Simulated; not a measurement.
# CAuCa3, PBE: a self-consistent calculation at fixed positions

Program: an electronic-structure code (development build), plane waves with its own PAW datasets. The cell is a known structure type with other elements put in, then strained and with its atoms displaced. It was generated, and needn't be a real material.

## Input

Lengths are in Å, energies in eV and positions fractional. Keys for the starting density, mixing and convergence are left out.

```yaml
crystal:
  lattice:
    - [4.728915, 0.170037, 0.02655]
    - [0.170037, 4.8766, 0.137091]
    - [0.02655, 0.137091, 4.962089]
  atoms:
    - { symbol: C, position: [0.484477, 0.504482, 0.493086] }
    - { symbol: Au, position: [0.055185, 0.933743, 0.985786] }
    - { symbol: Ca, position: [0.950571, 0.539118, 0.481973] }
    - { symbol: Ca, position: [0.415726, 0.058532, 0.534962] }
    - { symbol: Ca, position: [0.513908, 0.473324, 0.078005] }
kpoints:
  mp_grid: { grid: [4, 4, 4], shift: [0.5, 0.0, 0.0] }
magnetization:
  spin_polarized: false
scf:
  occupations: { method: gaussian, width: 0.0313 }
  lower_state_search: "off"
hamiltonian:
  pseudopotentials: { kind: paw }
  xc: pbe
basis:
  ecutwfc: 420
```

## Result

- Free energy: -18849.7084 eV per cell, -3769.9417 eV per atom (its zero depends on the PAW datasets)
- Energy extrapolated to zero smearing: -18849.7074 eV per cell
- Valence electrons: 53
- k-points at the start of the run: 32
- Spin: not polarised

Electrons near each atom are the smooth valence density's integral over a sphere (radii in Å: C 1.06, Au 1.40, Ca 1.40). The spheres may overlap, only waves up to 11 Å⁻¹ are summed, and the values aren't ionic charges.

| Atom | Electrons |
|---|---|
| C 1 | 3.72 |
| Au 2 | 17.79 |
| Ca 3 | 8.70 |
| Ca 4 | 8.68 |
| Ca 5 | 8.77 |

Long-wave Fourier components of the smooth valence density, as its integral over the cell times exp(-iG·r), in electrons:

| h k l | d, Å | Re | Im |
|---|---|---|---|
| 0 0 1 | 4.956 | 3.76 | -1.56 |
| 0 1 0 | 4.862 | 2.90 | 4.32 |
| 1 0 0 | 4.720 | 4.16 | -6.51 |
| 0 1 1 | 3.571 | 9.73 | 11.3 |
| 1 1 0 | 3.512 | 10.0 | 0.22 |
| 1 0 1 | 3.432 | 10.6 | -0.18 |
| 1 0 -1 | 3.404 | 7.47 | -4.82 |
| 0 1 -1 | 3.379 | 9.94 | -1.07 |
| 1 -1 0 | 3.273 | 8.85 | -17.8 |
| 1 1 1 | 2.930 | 24.9 | -0.04 |
| 1 1 -1 | 2.806 | 23.4 | 4.31 |
| 1 -1 -1 | 2.772 | 17.1 | -0.09 |
| 1 -1 1 | 2.693 | 18.0 | -4.02 |
| 0 0 2 | 2.478 | 22.8 | -2.77 |

This state isn't known to be the ground state.
